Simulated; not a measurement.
# O, PBE: a self-consistent calculation at fixed positions

Program: an electronic-structure code (development build), plane waves with its own PAW datasets. The system is an isolated atom, molecule or cluster in a periodic box.

## Input

Lengths are in Å, energies in eV and positions fractional. Keys for the starting density, mixing and convergence are left out.

```yaml
crystal:
  lattice:
    - [6.792204, 0.0, 0.0]
    - [0.0, 9.335707, 0.0]
    - [0.0, 0.0, 5.687785]
  atoms:
    - { symbol: O, position: [0.887832, 0.855294, 0.252057] }
kpoints:
  mp_grid: { grid: [1, 1, 1], shift: [0.0, 0.0, 0.0] }
magnetization:
  spin_polarized: false
scf:
  occupations: { method: fermi_dirac }
  lower_state_search: "off"
hamiltonian:
  pseudopotentials: { kind: paw }
  xc: pbe
basis:
  ecutwfc: 420
```

## Result

- Free energy: -560.3315 eV per cell, -560.3315 eV per atom (its zero depends on the PAW datasets)
- Energy extrapolated to zero smearing: -560.1406 eV per cell
- Valence electrons: 6
- k-points at the start of the run: 1
- Spin: not polarised

Electrons near each atom are the smooth valence density's integral over a sphere (radii in Å: O 0.95). The spheres may overlap, only waves up to 11 Å⁻¹ are summed, and the values aren't ionic charges.

| Atom | Electrons |
|---|---|
| O 1 | 5.00 |

Long-wave Fourier components of the smooth valence density, as its integral over the cell times exp(-iG·r), in electrons:

| h k l | d, Å | Re | Im |
|---|---|---|---|
| 0 1 0 | 9.336 | 3.54 | 4.54 |
| 1 0 0 | 6.792 | 4.23 | 3.60 |
| 0 0 1 | 5.688 | -0.07 | -5.39 |
| 1 1 0 | 5.492 | -0.23 | 5.34 |
| 1 -1 0 | 5.492 | 5.23 | -1.08 |
| 0 1 1 | 4.857 | 4.05 | -3.24 |
| 0 1 -1 | 4.857 | -4.13 | 3.13 |
| 0 2 0 | 4.668 | -1.26 | 4.97 |
| 1 0 1 | 4.361 | 3.20 | -3.86 |
| 1 0 -1 | 4.361 | -3.30 | 3.78 |
| 1 1 1 | 3.951 | 4.83 | 0.15 |
| 1 1 -1 | 3.951 | -4.82 | -0.27 |
| 1 -1 1 | 3.951 | -1.04 | -4.72 |
| 1 -1 -1 | 3.951 | 0.92 | 4.74 |

This state isn't known to be the ground state.
